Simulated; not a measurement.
# SmS, PBE +U: a self-consistent calculation at fixed positions

Program: an electronic-structure code (development build), plane waves with its own PAW datasets. The cell is a known structure type with other elements put in, at an estimated volume. It was generated, and needn't be a real material.

## Input

Lengths are in Å, energies in eV and positions fractional. Keys for the starting density, mixing and convergence are left out.

```yaml
crystal:
  lattice:
    - [0.0, 2.94259444, 2.94259444]
    - [2.94259444, 0.0, 2.94259444]
    - [2.94259444, 2.94259444, 0.0]
  atoms:
    - { symbol: Sm, position: [0.0, 0.0, 0.0], spin: 6.0 }
    - { symbol: S, position: [0.5, 0.5, 0.5] }
kpoints:
  mp_grid: { grid: [5, 5, 5], shift: [0.0, 0.0, 0.0] }
magnetization:
  spin_polarized: true
scf:
  occupations: { method: gaussian, width: 0.0119 }
hamiltonian:
  pseudopotentials: { kind: paw }
  xc: pbe
  hubbard:
    projectors: all-electron-ortho-atomic
    sites: [{ species: Sm, l: f, u_eff: 3.31 }]
basis:
  ecutwfc: 420
```

## Result

- Free energy: -9150.4683 eV per cell, -4575.2341 eV per atom (its zero depends on the PAW datasets)
- Energy extrapolated to zero smearing: -9150.4682 eV per cell
- Valence electrons: 22
- k-points at the start of the run: 63 (the crystal's symmetry wasn't imposed)
- Spin: collinear
- Total spin moment of the cell: about 6.0 μB

Electrons near each atom are the smooth valence density's integral over a sphere (radii in Å: Sm 1.40, S 1.32). The spheres may overlap, only waves up to 11 Å⁻¹ are summed, and the values aren't ionic charges. The spin moments are the program's own, from other spheres that don't overlap.

| Atom | Electrons | Spin moment, μB |
|---|---|---|
| Sm 1 | 13.80 | 5.78 |
| S 2 | 5.40 | -0.06 |

Eigenvalues of the Hubbard occupation matrices (spin up; spin down):

- Sm 1 4f: 0.01 0.93 0.98 0.98 0.98 0.99 0.99; 0.00 0.00 0.00 0.00 0.00 0.00 0.00

Long-wave Fourier components of the smooth valence density, as its integral over the cell times exp(-iG·r), in electrons:

| h k l | d, Å | Re | Im |
|---|---|---|---|
| 0 0 1 | 3.398 | 6.57 | 0.00 |
| 0 1 0 | 3.398 | 6.57 | 0.00 |
| 1 0 0 | 3.398 | 6.57 | 0.00 |
| 1 1 1 | 3.398 | 6.57 | 0.00 |
| 0 1 1 | 2.943 | 11.3 | 0.00 |
| 1 0 1 | 2.943 | 11.3 | 0.00 |
| 1 1 0 | 2.943 | 11.3 | 0.00 |
| 1 2 1 | 2.081 | 6.55 | 0.00 |
| 2 1 1 | 2.081 | 6.54 | 0.00 |
| 0 1 -1 | 2.081 | 6.58 | 0.00 |
| 1 0 -1 | 2.081 | 6.55 | 0.00 |
| 1 1 2 | 2.081 | 6.55 | 0.00 |
| 1 -1 0 | 2.081 | 6.55 | 0.00 |
| 0 1 2 | 1.774 | 3.83 | 0.00 |

This state isn't known to be the ground state. An open f shell has many self-consistent states, and a run often ends in a higher one.
